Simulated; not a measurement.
# Au2Bi4, r2SCAN: a self-consistent calculation at fixed positions

Program: an electronic-structure code (development build), plane waves with its own PAW datasets. The cell is a known structure type with other elements put in, at an estimated volume, with no exact symmetry. It was generated, and needn't be a real material.

## Input

Lengths are in Å, energies in eV and positions fractional. Keys for the starting density, mixing and convergence are left out.

```yaml
crystal:
  lattice:
    - [-0.01256091, -0.03941192, 5.69797559]
    - [3.73545695, -3.73711682, 2.86637628]
    - [3.71059758, 3.69969654, -2.88264416]
  atoms:
    - { symbol: Au, position: [0.235163, 0.042427, 0.002741] }
    - { symbol: Au, position: [0.805415, 0.99056, 0.04421] }
    - { symbol: Bi, position: [0.634258, 0.508944, 0.819301] }
    - { symbol: Bi, position: [0.183136, 0.165686, 0.498917] }
    - { symbol: Bi, position: [0.341836, 0.510174, 0.211689] }
    - { symbol: Bi, position: [0.812159, 0.821939, 0.503011] }
kpoints:
  mp_grid: { grid: [4, 4, 4], shift: [0.5, 0.5, 0.0] }
magnetization:
  spin_polarized: false
scf:
  occupations: { method: fermi_dirac }
  lower_state_search: "off"
hamiltonian:
  pseudopotentials: { kind: paw }
  xc: r2scan
basis:
  ecutwfc: 500
```

## Result

- Free energy: -75970.3524 eV per cell, -12661.7254 eV per atom (its zero depends on the PAW datasets)
- Energy extrapolated to zero smearing: -75970.3062 eV per cell
- Valence electrons: 98
- k-points at the start of the run: 32
- Spin: not polarised

Electrons near each atom are the smooth valence density's integral over a sphere (radii in Å: Au 1.40, Bi 1.40). The spheres may overlap, only waves up to 11 Å⁻¹ are summed, and the values aren't ionic charges.

| Atom | Electrons |
|---|---|
| Au 1 | 17.86 |
| Au 2 | 17.87 |
| Bi 3 | 12.75 |
| Bi 4 | 12.78 |
| Bi 5 | 12.77 |
| Bi 6 | 12.76 |

Long-wave Fourier components of the smooth valence density, as its integral over the cell times exp(-iG·r), in electrons:

| h k l | d, Å | Re | Im |
|---|---|---|---|
| 0 1 0 | 5.274 | 19.1 | -1.43 |
| 0 0 1 | 5.221 | 15.7 | -5.28 |
| 1 1 -1 | 4.544 | -0.20 | -0.33 |
| 1 0 -1 | 4.535 | 6.21 | 1.94 |
| 1 1 0 | 4.515 | 1.40 | -0.94 |
| 1 0 0 | 4.484 | 1.99 | -1.71 |
| 0 1 1 | 3.723 | 11.2 | -6.16 |
| 0 1 -1 | 3.698 | 11.0 | 0.52 |
| 1 2 -1 | 2.885 | 17.7 | 2.85 |
| 1 2 0 | 2.884 | -26.2 | -0.15 |
| 1 -1 -1 | 2.878 | -17.4 | -0.94 |
| 1 0 -2 | 2.876 | 18.7 | 3.86 |
| 1 1 -2 | 2.873 | -28.5 | -3.96 |
| 1 -1 0 | 2.859 | 32.2 | 0.65 |

This state isn't known to be the ground state.
